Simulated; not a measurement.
# GaMn3P, a composed functional: a self-consistent calculation at fixed positions

Program: an electronic-structure code (development build), plane waves with its own PAW datasets. The cell is a known structure type with other elements put in, at an estimated volume. It was generated, and needn't be a real material.

## Input

Lengths are in Å, energies in eV and positions fractional. Keys for the starting density, mixing and convergence are left out.

```yaml
crystal:
  lattice:
    - [4.084201, 0.0, 0.0]
    - [0.0, 4.084201, 0.0]
    - [0.0, 0.0, 4.084201]
  atoms:
    - { symbol: Ga, position: [0.0, 0.0, 0.0] }
    - { symbol: Mn, position: [0.0, 0.5, 0.5] }
    - { symbol: Mn, position: [0.5, 0.0, 0.5] }
    - { symbol: Mn, position: [0.5, 0.5, 0.0] }
    - { symbol: P, position: [0.5, 0.5, 0.5] }
kpoints:
  mp_grid: { grid: [5, 5, 5], shift: [0.0, 0.0, 0.0] }
magnetization:
  spin_polarized: false
scf:
  occupations: { method: gaussian, width: 0.0187 }
  lower_state_search: "off"
hamiltonian:
  pseudopotentials: { kind: paw }
  xc: { exchange: { b88: 0.76, pbe: 0.24 }, correlation: pbe }
basis:
  ecutwfc: 420
```

## Result

- Free energy: -16258.5195 eV per cell, -3251.7039 eV per atom (its zero depends on the PAW datasets)
- Energy extrapolated to zero smearing: -16258.5187 eV per cell
- Valence electrons: 63
- k-points at the start of the run: 10
- Spin: not polarised

Electrons near each atom are the smooth valence density's integral over a sphere (radii in Å: Ga 1.40, Mn 1.40, P 1.39). The spheres may overlap, only waves up to 11 Å⁻¹ are summed, and the values aren't ionic charges.

| Atom | Electrons |
|---|---|
| Ga 1 | 11.87 |
| Mn 2 | 15.08 |
| Mn 3 | 15.08 |
| Mn 4 | 15.08 |
| P 5 | 6.88 |

Long-wave Fourier components of the smooth valence density, as its integral over the cell times exp(-iG·r), in electrons:

| h k l | d, Å | Re | Im |
|---|---|---|---|
| 0 0 1 | 4.084 | -4.67 | 0.00 |
| 0 1 0 | 4.084 | -4.67 | 0.00 |
| 1 0 0 | 4.084 | -4.67 | 0.00 |
| 0 1 1 | 2.888 | 0.39 | 0.00 |
| 0 1 -1 | 2.888 | 0.39 | 0.00 |
| 1 0 1 | 2.888 | 0.39 | 0.00 |
| 1 0 -1 | 2.888 | 0.39 | 0.00 |
| 1 1 0 | 2.888 | 0.39 | 0.00 |
| 1 -1 0 | 2.888 | 0.39 | 0.00 |
| 1 1 1 | 2.358 | 33.0 | 0.00 |
| 1 1 -1 | 2.358 | 33.0 | 0.00 |
| 1 -1 1 | 2.358 | 33.0 | 0.00 |
| 1 -1 -1 | 2.358 | 33.0 | 0.00 |
| 0 0 2 | 2.042 | 30.4 | 0.00 |

This state isn't known to be the ground state.
